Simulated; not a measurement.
# Sb2TmMg2, a composed functional +U: a self-consistent calculation at fixed positions

Program: an electronic-structure code (development build), plane waves with its own PAW datasets. The cell is a known structure type with other elements put in, then strained and with its atoms displaced. It was generated, and needn't be a real material.

## Input

Lengths are in Å, energies in eV and positions fractional. Keys for the starting density, mixing and convergence are left out.

```yaml
crystal:
  lattice:
    - [4.740189, -0.047221, 0.048272]
    - [-2.410989, 4.071647, -0.044037]
    - [0.078273, -0.037263, 7.445831]
  atoms:
    - { symbol: Sb, position: [0.699941, 0.361482, 0.304469] }
    - { symbol: Sb, position: [0.330124, 0.667528, 0.749829] }
    - { symbol: Tm, position: [0.987003, 0.996389, 0.002772] }
    - { symbol: Mg, position: [0.713149, 0.407567, 0.653668] }
    - { symbol: Mg, position: [0.343404, 0.711742, 0.38072] }
kpoints:
  mp_grid: { grid: [5, 5, 3], shift: [0.0, 0.5, 0.5] }
magnetization:
  spin_polarized: false
scf:
  occupations: { method: fermi_dirac, width: 0.037 }
hamiltonian:
  pseudopotentials: { kind: paw }
  xc: { exchange: r2scan, correlation: pbe }
  hubbard:
    projectors: all-electron-ortho-atomic
    sites: [{ species: Tm, l: f, u_eff: 6.1 }]
basis:
  ecutwfc: 500
```

## Result

- Free energy: -29771.9993 eV per cell, -5954.3999 eV per atom (its zero depends on the PAW datasets)
- Energy extrapolated to zero smearing: -29771.9745 eV per cell
- Valence electrons: 73
- k-points at the start of the run: 38
- Spin: not polarised

Electrons near each atom are the smooth valence density's integral over a sphere (radii in Å: Sb 1.40, Tm 1.40, Mg 1.40). The spheres may overlap, only waves up to 11 Å⁻¹ are summed, and the values aren't ionic charges.

| Atom | Electrons |
|---|---|
| Sb 1 | 13.35 |
| Sb 2 | 13.34 |
| Tm 3 | 20.74 |
| Mg 4 | 9.03 |
| Mg 5 | 8.98 |

Eigenvalues of the Hubbard occupation matrices (for one spin):

- Tm 3 4f: 0.43 1.00 1.00 1.00 1.00 1.00 1.00

Long-wave Fourier components of the smooth valence density, as its integral over the cell times exp(-iG·r), in electrons:

| h k l | d, Å | Re | Im |
|---|---|---|---|
| 0 0 1 | 7.444 | 4.60 | 1.71 |
| 1 -1 0 | 4.125 | -1.66 | -0.50 |
| 1 0 0 | 4.054 | 3.13 | 3.44 |
| 0 1 0 | 4.047 | -3.03 | 4.91 |
| 0 0 2 | 3.722 | -3.26 | 6.53 |
| 1 -1 1 | 3.644 | 17.1 | 4.77 |
| 1 0 1 | 3.580 | 30.2 | -2.24 |
| 1 -1 -1 | 3.574 | 31.5 | 3.07 |
| 0 1 -1 | 3.570 | 32.2 | 3.15 |
| 1 0 -1 | 3.542 | 14.5 | -0.60 |
| 0 1 1 | 3.542 | 16.5 | -3.12 |
| 1 -1 2 | 2.796 | 16.9 | -3.86 |
| 1 0 2 | 2.760 | 28.1 | -4.77 |
| 0 1 -2 | 2.753 | 31.2 | -0.05 |

This state isn't known to be the ground state.
